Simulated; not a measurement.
# Ga4YLiSc4Te4, PBEsol: a self-consistent calculation at fixed positions

Program: an electronic-structure code (development build), plane waves with its own PAW datasets. The cell is a stack of two films. It was generated, and needn't be a real material.

## Input

Lengths are in Å, energies in eV and positions fractional. Keys for the starting density, mixing and convergence are left out.

```yaml
crystal:
  lattice:
    - [6.862172, -0.00585, -0.000758]
    - [0.003628, -4.263565, 0.002708]
    - [-0.001301, -0.007498, 11.797448]
  atoms:
    - { symbol: Ga, position: [0.717999, 0.164911, 0.05187] }
    - { symbol: Ga, position: [0.264228, 0.174527, 0.059817] }
    - { symbol: Ga, position: [0.79897, 0.178185, 0.278284] }
    - { symbol: Ga, position: [0.203149, 0.173376, 0.276958] }
    - { symbol: "Y", position: [0.495535, 0.665239, 0.163154] }
    - { symbol: Li, position: [0.986717, 0.65396, 0.169453] }
    - { symbol: Sc, position: [0.317705, 0.977966, 0.617334] }
    - { symbol: Sc, position: [0.3202, 0.466926, 0.907657] }
    - { symbol: Sc, position: [0.8136, 0.977949, 0.607896] }
    - { symbol: Sc, position: [0.823773, 0.498921, 0.902735] }
    - { symbol: Te, position: [0.574373, 0.978895, 0.419998] }
    - { symbol: Te, position: [0.568935, 0.49694, 0.710998] }
    - { symbol: Te, position: [0.080304, 0.459736, 0.513916] }
    - { symbol: Te, position: [0.066854, 0.968121, 0.811779] }
kpoints:
  mp_grid: { grid: [3, 4, 2], shift: [0.0, 0.0, 0.0] }
magnetization:
  spin_polarized: false
scf:
  occupations: { method: fermi_dirac }
  lower_state_search: "off"
hamiltonian:
  pseudopotentials: { kind: paw }
  xc: pbesol
basis:
  ecutwfc: 420
```

## Result

- Free energy: -55029.1668 eV per cell, -3930.6548 eV per atom (its zero depends on the PAW datasets)
- Energy extrapolated to zero smearing: -55029.0066 eV per cell
- Valence electrons: 174
- k-points at the start of the run: 14
- Spin: not polarised

Electrons near each atom are the smooth valence density's integral over a sphere (radii in Å: Ga 1.40, Y 1.40, Li 1.40, Sc 1.40, Te 1.40). The spheres may overlap, only waves up to 11 Å⁻¹ are summed, and the values aren't ionic charges.

| Atom | Electrons |
|---|---|
| Ga 1 | 12.12 |
| Ga 2 | 12.26 |
| Ga 3 | 12.04 |
| Ga 4 | 11.82 |
| Y 5 | 8.89 |
| Li 6 | 2.60 |
| Sc 7 | 9.54 |
| Sc 8 | 9.71 |
| Sc 9 | 9.53 |
| Sc 10 | 9.61 |
| Te 11 | 14.26 |
| Te 12 | 14.29 |
| Te 13 | 14.17 |
| Te 14 | 14.28 |

Long-wave Fourier components of the smooth valence density, as its integral over the cell times exp(-iG·r), in electrons:

| h k l | d, Å | Re | Im |
|---|---|---|---|
| 0 0 1 | 11.797 | 0.92 | 3.52 |
| 1 0 0 | 6.862 | -3.16 | -0.57 |
| 1 0 -1 | 5.932 | -3.78 | -8.93 |
| 1 0 1 | 5.931 | 1.49 | 2.94 |
| 0 0 2 | 5.899 | -0.58 | -5.79 |
| 1 0 -2 | 4.474 | 1.49 | -14.1 |
| 1 0 2 | 4.473 | -0.61 | 8.61 |
| 0 1 0 | 4.264 | 14.8 | -28.3 |
| 0 1 1 | 4.011 | -30.0 | -25.0 |
| 0 1 -1 | 4.008 | 8.57 | 3.80 |
| 0 0 3 | 3.933 | 1.73 | 6.01 |
| 1 1 0 | 3.624 | 1.04 | -6.13 |
| 1 -1 0 | 3.619 | 6.30 | 8.66 |
| 1 1 1 | 3.465 | 18.6 | 14.9 |

This state isn't known to be the ground state.
